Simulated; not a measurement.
# CsClCa4, Hartree-Fock: a self-consistent calculation at fixed positions

Program: an electronic-structure code (development build), plane waves with its own PAW datasets. The cell is a known structure type with other elements put in, at an estimated volume. It was generated, and needn't be a real material.

## Input

Lengths are in Å, energies in eV and positions fractional. Keys for the starting density, mixing and convergence are left out.

```yaml
crystal:
  lattice:
    - [0.0, 4.844847, 4.844847]
    - [4.844847, 0.0, 4.844847]
    - [4.844847, 4.844847, 0.0]
  atoms:
    - { symbol: Cs, position: [0.5, 0.5, 0.5] }
    - { symbol: Cl, position: [0.0, 0.0, 0.0] }
    - { symbol: Ca, position: [0.127, 0.127, 0.127] }
    - { symbol: Ca, position: [0.619, 0.127, 0.127] }
    - { symbol: Ca, position: [0.127, 0.127, 0.619] }
    - { symbol: Ca, position: [0.127, 0.619, 0.127] }
kpoints:
  mp_grid: { grid: [2, 2, 2], shift: [0, 0, 0] }
magnetization:
  spin_polarized: false
scf:
  occupations: { method: fermi_dirac }
hamiltonian:
  pseudopotentials: { kind: paw }
  xc: hf
basis:
  ecutwfc: 420
```

## Result

The hybrid ran on the mesh above. Its free energy and density were then corrected to a 3×3×3 mesh, by adding the change that a PBE run showed between the two meshes.

- Free energy: -13854.1728 eV per cell, -2309.0288 eV per atom (its zero depends on the PAW datasets)
- Valence electrons: 56
- k-points at the start of the run: 3
- Spin: not polarised

Electrons near each atom are the smooth valence density's integral over a sphere (radii in Å: Cs 1.40, Cl 1.28, Ca 1.40). The spheres may overlap, only waves up to 11 Å⁻¹ are summed, and the values aren't ionic charges.

| Atom | Electrons |
|---|---|
| Cs 1 | 6.68 |
| Cl 2 | 7.04 |
| Ca 3 | 8.70 |
| Ca 4 | 8.70 |
| Ca 5 | 8.70 |
| Ca 6 | 8.70 |

Long-wave Fourier components of the smooth valence density, as its integral over the cell times exp(-iG·r), in electrons:

| h k l | d, Å | Re | Im |
|---|---|---|---|
| 0 0 1 | 5.594 | 10.2 | -11.6 |
| 0 1 0 | 5.594 | 10.2 | -11.6 |
| 1 0 0 | 5.594 | 10.2 | -11.6 |
| 1 1 1 | 5.594 | 10.2 | 11.6 |
| 0 1 1 | 4.845 | 9.83 | 0.00 |
| 1 0 1 | 4.845 | 9.83 | 0.00 |
| 1 1 0 | 4.845 | 9.83 | 0.00 |
| 0 1 -1 | 3.426 | 8.29 | 0.00 |
| 1 0 -1 | 3.426 | 8.29 | 0.00 |
| 1 1 2 | 3.426 | 8.29 | 0.00 |
| 1 2 1 | 3.426 | 8.29 | 0.00 |
| 1 -1 0 | 3.426 | 8.29 | 0.00 |
| 2 1 1 | 3.426 | 8.29 | 0.00 |
| 0 1 2 | 2.922 | -7.02 | -7.31 |

This state isn't known to be the ground state.
